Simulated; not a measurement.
# Rh3Hf, r2SCAN with spin-orbit coupling: a self-consistent calculation at fixed positions

Program: an electronic-structure code (development build), plane waves with its own PAW datasets. The cell is strained, with displaced atoms. It was generated, and needn't be a real material.

## Input

Lengths are in Å, energies in eV and positions fractional. Keys for the starting density, mixing and convergence are left out.

```yaml
crystal:
  lattice:
    - [3.789399, -0.055026, 0.043088]
    - [-0.055026, 3.93395, 0.006529]
    - [0.043088, 0.006529, 3.733645]
  atoms:
    - { symbol: Rh, position: [0.005018, 0.490579, 0.498041], spin: 1, spin_axis: [0.01154, 0.00175, 0.99993] }
    - { symbol: Rh, position: [0.481242, 0.004055, 0.51195], spin: 1, spin_axis: [0.01154, 0.00175, 0.99993] }
    - { symbol: Rh, position: [0.519398, 0.482098, 0.009589], spin: 1, spin_axis: [0.01154, 0.00175, 0.99993] }
    - { symbol: Hf, position: [0.996613, 0.009207, 0.004991] }
kpoints:
  mp_grid: { grid: [5, 5, 5], shift: [0.0, 0.5, 0.5] }
magnetization:
  noncollinear: true
  spin_orbit: true
scf:
  occupations: { method: fermi_dirac }
hamiltonian:
  pseudopotentials: { kind: paw_fr }
  xc: r2scan
basis:
  ecutwfc: 500
```

## Result

- Free energy: -34935.3677 eV per cell, -8733.8419 eV per atom (its zero depends on the PAW datasets)
- Energy extrapolated to zero smearing: -34935.3195 eV per cell
- Valence electrons: 77
- k-points at the start of the run: 125
- Spin: spinor wavefunctions, with every site's spin moment under 0.01 μB

Electrons near each atom are the smooth valence density's integral over a sphere (radii in Å: Rh 1.40, Hf 1.40). The spheres may overlap, only waves up to 11 Å⁻¹ are summed, and the values aren't ionic charges.

| Atom | Electrons |
|---|---|
| Rh 1 | 16.69 |
| Rh 2 | 16.70 |
| Rh 3 | 16.68 |
| Hf 4 | 24.45 |

Long-wave Fourier components of the smooth valence density, as its integral over the cell times exp(-iG·r), in electrons:

| h k l | d, Å | Re | Im |
|---|---|---|---|
| 0 1 0 | 3.933 | 7.40 | -3.72 |
| 1 0 0 | 3.788 | 7.42 | 0.08 |
| 0 0 1 | 3.733 | 7.22 | -0.59 |
| 1 -1 0 | 2.768 | 6.30 | -1.54 |
| 0 1 1 | 2.713 | 6.39 | -0.28 |
| 0 1 -1 | 2.702 | 6.55 | -2.15 |
| 1 1 0 | 2.690 | 6.43 | -1.87 |
| 1 0 1 | 2.690 | 6.55 | 2.20 |
| 1 0 -1 | 2.629 | 6.16 | 3.67 |
| 1 -1 1 | 2.238 | 36.7 | -1.70 |
| 1 -1 -1 | 2.208 | 36.1 | 1.03 |
| 1 1 1 | 2.202 | 36.3 | -1.01 |
| 1 1 -1 | 2.163 | 35.5 | 1.67 |
| 0 2 0 | 1.966 | 31.0 | 0.51 |

This state isn't known to be the ground state.
